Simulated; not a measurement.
# Sn3Rh3Ho3, r2SCAN: a self-consistent calculation at fixed positions

Program: an electronic-structure code (development build), plane waves with its own PAW datasets. The cell is strained, with displaced atoms. It was generated, and needn't be a real material.

## Input

Lengths are in Å, energies in eV and positions fractional. Keys for the starting density, mixing and convergence are left out.

```yaml
crystal:
  lattice:
    - [3.745845, 6.428755, 0.026534]
    - [-3.797896, 6.458807, -0.063504]
    - [0.045001, -0.010668, 3.78559]
  atoms:
    - { symbol: Sn, position: [0.731641, 0.259153, 0.478395] }
    - { symbol: Sn, position: [0.289813, 0.969739, 0.466517] }
    - { symbol: Sn, position: [0.987942, 0.74468, 0.525382] }
    - { symbol: Rh, position: [0.984637, 0.00572, 0.029583] }
    - { symbol: Ho, position: [0.398337, 0.608946, 0.004902] }
    - { symbol: Ho, position: [0.610197, 0.995183, 0.986427] }
    - { symbol: Ho, position: [0.980167, 0.397954, 0.005603] }
    - { symbol: Rh, position: [0.33863, 0.32562, 0.551985] }
    - { symbol: Rh, position: [0.651618, 0.668785, 0.450686] }
kpoints:
  mp_grid: { grid: [3, 3, 5], shift: [0.5, 0.5, 0.5] }
magnetization:
  spin_polarized: false
scf:
  occupations: { method: gaussian, width: 0.0252 }
  lower_state_search: standard
hamiltonian:
  pseudopotentials: { kind: paw }
  xc: r2scan
basis:
  ecutwfc: 500
```

## Result

- Free energy: -71351.6031 eV per cell, -7927.9559 eV per atom (its zero depends on the PAW datasets)
- Energy extrapolated to zero smearing: -71351.5841 eV per cell
- Valence electrons: 156
- k-points at the start of the run: 23
- Spin: not polarised

Electrons near each atom are the smooth valence density's integral over a sphere (radii in Å: Sn 1.40, Rh 1.40, Ho 1.40). The spheres may overlap, only waves up to 11 Å⁻¹ are summed, and the values aren't ionic charges.

| Atom | Electrons |
|---|---|
| Sn 1 | 12.51 |
| Sn 2 | 12.47 |
| Sn 3 | 12.42 |
| Rh 4 | 16.51 |
| Ho 5 | 19.03 |
| Ho 6 | 19.04 |
| Ho 7 | 18.96 |
| Rh 8 | 16.29 |
| Rh 9 | 16.49 |

Long-wave Fourier components of the smooth valence density, as its integral over the cell times exp(-iG·r), in electrons:

| h k l | d, Å | Re | Im |
|---|---|---|---|
| 0 1 0 | 6.532 | 0.92 | 2.73 |
| 1 0 0 | 6.487 | -4.89 | 5.29 |
| 1 1 0 | 6.444 | 1.44 | -1.40 |
| 0 0 1 | 3.785 | 6.11 | -3.68 |
| 1 -1 0 | 3.771 | 3.12 | 14.9 |
| 1 2 0 | 3.745 | 7.98 | 16.1 |
| 2 1 0 | 3.720 | 5.59 | -9.84 |
| 0 1 -1 | 3.308 | 1.87 | 1.00 |
| 1 0 1 | 3.294 | 14.3 | 1.66 |
| 1 1 -1 | 3.271 | 17.7 | 3.70 |
| 0 2 0 | 3.266 | 10.6 | 2.92 |
| 1 1 1 | 3.256 | -3.33 | -5.91 |
| 1 0 -1 | 3.244 | 5.14 | 3.95 |
| 2 0 0 | 3.243 | 15.5 | 8.37 |

This state isn't known to be the ground state.
